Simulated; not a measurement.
# Sn4Ni4La4, r2SCAN: a self-consistent calculation at fixed positions

Program: an electronic-structure code (development build), plane waves with its own PAW datasets. The cell is a known structure type with other elements put in, at an estimated volume. It was generated, and needn't be a real material.

## Input

Lengths are in Å, energies in eV and positions fractional. Keys for the starting density, mixing and convergence are left out.

```yaml
crystal:
  lattice:
    - [7.229296, 0.0, 0.0]
    - [0.0, 4.506785, 0.0]
    - [0.0, 0.0, 7.776432]
  atoms:
    - { symbol: Sn, position: [0.301, 0.25, 0.41] }
    - { symbol: Sn, position: [0.199, 0.75, 0.91] }
    - { symbol: Sn, position: [0.801, 0.25, 0.09] }
    - { symbol: Sn, position: [0.699, 0.75, 0.59] }
    - { symbol: Ni, position: [0.199, 0.25, 0.09] }
    - { symbol: Ni, position: [0.301, 0.75, 0.59] }
    - { symbol: Ni, position: [0.699, 0.25, 0.41] }
    - { symbol: Ni, position: [0.801, 0.75, 0.91] }
    - { symbol: La, position: [0.0, 0.25, 0.7] }
    - { symbol: La, position: [0.5, 0.75, 0.2] }
    - { symbol: La, position: [0.5, 0.25, 0.8] }
    - { symbol: La, position: [0.0, 0.75, 0.3] }
kpoints:
  mp_grid: { grid: [3, 4, 3], shift: [0.5, 0.0, 0.5] }
magnetization:
  spin_polarized: false
scf:
  occupations: { method: fermi_dirac }
  lower_state_search: "off"
hamiltonian:
  pseudopotentials: { kind: paw }
  xc: r2scan
basis:
  ecutwfc: 500
```

## Result

- Free energy: -72601.3082 eV per cell, -6050.1090 eV per atom (its zero depends on the PAW datasets)
- Energy extrapolated to zero smearing: -72601.1565 eV per cell
- Valence electrons: 172
- k-points at the start of the run: 12
- Spin: not polarised

Electrons near each atom are the smooth valence density's integral over a sphere (radii in Å: Sn 1.40, Ni 1.38, La 1.40). The spheres may overlap, only waves up to 11 Å⁻¹ are summed, and the values aren't ionic charges.

| Atom | Electrons |
|---|---|
| Sn 1 | 12.56 |
| Sn 2 | 12.56 |
| Sn 3 | 12.56 |
| Sn 4 | 12.56 |
| Ni 5 | 17.63 |
| Ni 6 | 17.63 |
| Ni 7 | 17.63 |
| Ni 8 | 17.63 |
| La 9 | 8.32 |
| La 10 | 8.32 |
| La 11 | 8.32 |
| La 12 | 8.32 |

Long-wave Fourier components of the smooth valence density, as its integral over the cell times exp(-iG·r), in electrons:

| h k l | d, Å | Re | Im |
|---|---|---|---|
| 1 0 1 | 5.295 | 20.3 | 0.00 |
| 1 0 -1 | 5.295 | 20.3 | 0.00 |
| 0 1 1 | 3.899 | -31.9 | 0.00 |
| 0 1 -1 | 3.899 | 31.9 | 0.00 |
| 0 0 2 | 3.888 | 24.0 | 0.00 |
| 2 0 0 | 3.615 | -56.9 | 0.00 |
| 1 1 1 | 3.432 | -17.3 | 0.00 |
| 1 1 -1 | 3.432 | -17.3 | 0.00 |
| 1 -1 1 | 3.432 | 17.3 | 0.00 |
| 1 -1 -1 | 3.432 | 17.3 | 0.00 |
| 1 0 2 | 3.424 | -18.5 | 0.00 |
| 1 0 -2 | 3.424 | 18.5 | 0.00 |
| 2 0 1 | 3.278 | -6.89 | 0.00 |
| 2 0 -1 | 3.278 | 6.89 | 0.00 |

This state isn't known to be the ground state.
